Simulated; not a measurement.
# DySBi2O4, PBE: a self-consistent calculation at fixed positions

Program: an electronic-structure code (development build), plane waves with its own PAW datasets. The cell is a known structure type with other elements put in, then strained and with its atoms displaced. It was generated, and needn't be a real material.

## Input

Lengths are in Å, energies in eV and positions fractional. Keys for the starting density, mixing and convergence are left out.

```yaml
crystal:
  lattice:
    - [3.864367, -0.01302, -0.005743]
    - [-0.01302, 3.874194, -0.0222]
    - [-0.013562, -0.052422, 9.100763]
  atoms:
    - { symbol: Dy, position: [0.992591, 0.005642, 0.006308] }
    - { symbol: S, position: [0.015938, 0.003708, 0.522294] }
    - { symbol: Bi, position: [0.554512, 0.481805, 0.717607] }
    - { symbol: Bi, position: [0.538751, 0.484019, 0.285229] }
    - { symbol: O, position: [0.477933, 0.996261, 0.836643] }
    - { symbol: O, position: [0.954904, 0.533234, 0.853712] }
    - { symbol: O, position: [0.494353, 0.034182, 0.138543] }
    - { symbol: O, position: [0.035169, 0.4878, 0.156068] }
kpoints:
  mp_grid: { grid: [5, 5, 2], shift: [0.0, 0.5, 0.5] }
magnetization:
  spin_polarized: false
scf:
  occupations: { method: fermi_dirac }
  lower_state_search: "off"
hamiltonian:
  pseudopotentials: { kind: paw }
  xc: pbe
basis:
  ecutwfc: 420
```

## Result

- Free energy: -38568.9345 eV per cell, -4821.1168 eV per atom (its zero depends on the PAW datasets)
- Energy extrapolated to zero smearing: -38568.5818 eV per cell
- Valence electrons: 80
- k-points at the start of the run: 25
- Spin: not polarised

Electrons near each atom are the smooth valence density's integral over a sphere (radii in Å: Dy 1.40, S 1.32, Bi 1.40, O 0.95). The spheres may overlap, only waves up to 11 Å⁻¹ are summed, and the values aren't ionic charges.

| Atom | Electrons |
|---|---|
| Dy 1 | 17.92 |
| S 2 | 5.08 |
| Bi 3 | 12.83 |
| Bi 4 | 12.65 |
| O 5 | 5.63 |
| O 6 | 5.71 |
| O 7 | 5.67 |
| O 8 | 5.66 |

Long-wave Fourier components of the smooth valence density, as its integral over the cell times exp(-iG·r), in electrons:

| h k l | d, Å | Re | Im |
|---|---|---|---|
| 0 0 1 | 9.100 | 21.0 | 0.44 |
| 0 0 2 | 4.550 | -6.68 | -2.42 |
| 0 1 0 | 3.874 | -0.92 | -2.99 |
| 1 0 0 | 3.864 | -0.48 | 5.32 |
| 0 1 -1 | 3.579 | 16.6 | -0.90 |
| 1 0 -1 | 3.561 | 16.6 | 0.19 |
| 1 0 1 | 3.553 | 12.0 | -0.87 |
| 0 1 1 | 3.550 | 12.7 | 0.45 |
| 0 0 3 | 3.033 | 2.55 | -1.89 |
| 0 1 -2 | 2.967 | 31.3 | 3.35 |
| 1 0 -2 | 2.950 | 29.8 | -1.90 |
| 1 0 2 | 2.941 | 26.6 | -4.64 |
| 0 1 2 | 2.933 | 26.3 | -1.40 |
| 1 -1 0 | 2.745 | 10.9 | -7.01 |

This state isn't known to be the ground state.
